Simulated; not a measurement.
# Cd2Se4O10, r2SCAN: a self-consistent calculation at fixed positions

Program: an electronic-structure code (development build), plane waves with its own PAW datasets. The cell is a known structure type with other elements put in, at an estimated volume, with no exact symmetry. It was generated, and needn't be a real material.

## Input

Lengths are in Å, energies in eV and positions fractional. Keys for the starting density, mixing and convergence are left out.

```yaml
crystal:
  lattice:
    - [3.78319946, 5.65862477, -0.18072556]
    - [4.30054807, -6.02537091, -0.37834763]
    - [3.34089873, -0.22657582, -5.70693465]
  atoms:
    - { symbol: Cd, position: [0.61171, 0.437732, 0.745688] }
    - { symbol: Cd, position: [0.408262, 0.596028, 0.25268] }
    - { symbol: Se, position: [0.291172, 0.004782, 0.399065] }
    - { symbol: Se, position: [0.996374, 0.722741, 0.097546] }
    - { symbol: Se, position: [0.720243, 0.987863, 0.610885] }
    - { symbol: Se, position: [0.017221, 0.300746, 0.861295] }
    - { symbol: O, position: [0.476317, 0.926685, 0.257592] }
    - { symbol: O, position: [0.076559, 0.529856, 0.23128] }
    - { symbol: O, position: [0.525737, 0.104695, 0.711021] }
    - { symbol: O, position: [0.923745, 0.484076, 0.749539] }
    - { symbol: O, position: [0.433401, 0.295092, 0.182953] }
    - { symbol: O, position: [0.745113, 0.602384, 0.312989] }
    - { symbol: O, position: [0.599561, 0.720853, 0.839946] }
    - { symbol: O, position: [0.255394, 0.394319, 0.675735] }
    - { symbol: O, position: [0.063399, 0.897159, 0.260921] }
    - { symbol: O, position: [0.898654, 0.079607, 0.74864] }
kpoints:
  mp_grid: { grid: [3, 3, 4], shift: [0.5, 0.0, 0.0] }
magnetization:
  spin_polarized: false
scf:
  occupations: { method: gaussian, width: 0.2101 }
  lower_state_search: "off"
hamiltonian:
  pseudopotentials: { kind: paw }
  xc: r2scan
basis:
  ecutwfc: 500
```

## Result

- Free energy: -44119.3033 eV per cell, -2757.4565 eV per atom (its zero depends on the PAW datasets)
- Energy extrapolated to zero smearing: -44119.3033 eV per cell
- Valence electrons: 164
- k-points at the start of the run: 19
- Spin: not polarised

Electrons near each atom are the smooth valence density's integral over a sphere (radii in Å: Cd 1.40, Se 1.40, O 0.95). The spheres may overlap, only waves up to 11 Å⁻¹ are summed, and the values aren't ionic charges.

| Atom | Electrons |
|---|---|
| Cd 1 | 18.55 |
| Cd 2 | 18.52 |
| Se 3 | 15.64 |
| Se 4 | 16.61 |
| Se 5 | 15.92 |
| Se 6 | 17.17 |
| O 7 | 5.66 |
| O 8 | 5.71 |
| O 9 | 5.53 |
| O 10 | 5.78 |
| O 11 | 5.65 |
| O 12 | 5.94 |
| O 13 | 5.75 |
| O 14 | 6.14 |
| O 15 | 5.57 |
| O 16 | 5.69 |

Long-wave Fourier components of the smooth valence density, as its integral over the cell times exp(-iG·r), in electrons:

| h k l | d, Å | Re | Im |
|---|---|---|---|
| 0 1 0 | 5.957 | -13.3 | 4.67 |
| 1 -1 0 | 5.823 | 4.04 | -1.02 |
| 0 1 1 | 5.756 | 18.1 | 1.28 |
| 1 0 0 | 5.650 | -8.01 | 3.06 |
| 0 0 1 | 5.462 | -3.06 | 2.46 |
| 1 0 1 | 5.356 | -19.9 | 4.87 |
| 1 -1 -1 | 4.033 | 19.2 | -2.04 |
| 1 1 1 | 4.032 | 6.90 | -1.84 |
| 1 -1 1 | 3.936 | -16.9 | 0.65 |
| 0 2 1 | 3.467 | -61.4 | 4.99 |
| 1 -2 0 | 3.450 | -22.5 | -1.73 |
| 1 -2 -1 | 3.440 | 25.1 | 2.92 |
| 1 1 0 | 3.342 | 1.39 | -0.60 |
| 0 1 -1 | 3.275 | -55.9 | 5.23 |

This state isn't known to be the ground state.
